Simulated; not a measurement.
# Si2ErPd2, PBE: a self-consistent calculation at fixed positions

Program: an electronic-structure code (development build), plane waves with its own PAW datasets. The cell matches entry 1541048 of the Crystallography Open Database, at 0.999 times its volume per atom.

## Input

Lengths are in Å, energies in eV and positions fractional. Keys for the starting density, mixing and convergence are left out.

```yaml
crystal:
  lattice:
    - [0.0, 4.070535, 0.0]
    - [4.070535, 0.0, 0.0]
    - [2.035268, 2.035268, -4.925727]
  atoms:
    - { symbol: Si, position: [0.384, 0.384, 0.232] }
    - { symbol: Si, position: [0.616, 0.616, 0.768] }
    - { symbol: Er, position: [0.0, 0.0, 0.0] }
    - { symbol: Pd, position: [0.75, 0.25, 0.5] }
    - { symbol: Pd, position: [0.25, 0.75, 0.5] }
kpoints:
  mp_grid: { grid: [5, 5, 4], shift: [0.5, 0.5, 0.0] }
magnetization:
  spin_polarized: false
scf:
  occupations: { method: fermi_dirac, width: 0.1108 }
  lower_state_search: "off"
hamiltonian:
  pseudopotentials: { kind: paw }
  xc: pbe
basis:
  ecutwfc: 420
```

## Result

- Free energy: -27307.7556 eV per cell, -5461.5511 eV per atom (its zero depends on the PAW datasets)
- Energy extrapolated to zero smearing: -27307.4119 eV per cell
- Valence electrons: 66
- k-points at the start of the run: 33
- Spin: not polarised

Electrons near each atom are the smooth valence density's integral over a sphere (radii in Å: Si 1.40, Er 1.40, Pd 1.40). The spheres may overlap, only waves up to 11 Å⁻¹ are summed, and the values aren't ionic charges.

| Atom | Electrons |
|---|---|
| Si 1 | 3.85 |
| Si 2 | 3.85 |
| Er 3 | 20.02 |
| Pd 4 | 17.64 |
| Pd 5 | 17.64 |

Long-wave Fourier components of the smooth valence density, as its integral over the cell times exp(-iG·r), in electrons:

| h k l | d, Å | Re | Im |
|---|---|---|---|
| 0 0 1 | 4.926 | -11.3 | 0.00 |
| 0 1 0 | 3.762 | 13.8 | 0.00 |
| 1 0 0 | 3.762 | 13.8 | 0.00 |
| 0 1 1 | 3.762 | 13.8 | 0.00 |
| 1 0 1 | 3.762 | 13.8 | 0.00 |
| 1 1 1 | 2.878 | -6.49 | 0.00 |
| 1 -1 0 | 2.878 | -6.48 | 0.00 |
| 0 1 2 | 2.556 | 13.6 | 0.00 |
| 0 1 -1 | 2.556 | 13.6 | 0.00 |
| 1 0 2 | 2.556 | 13.6 | 0.00 |
| 1 0 -1 | 2.556 | 13.6 | 0.00 |
| 1 1 0 | 2.485 | 32.3 | 0.00 |
| 1 1 2 | 2.485 | 32.3 | 0.00 |
| 1 -1 1 | 2.485 | 32.3 | 0.00 |

This state isn't known to be the ground state.
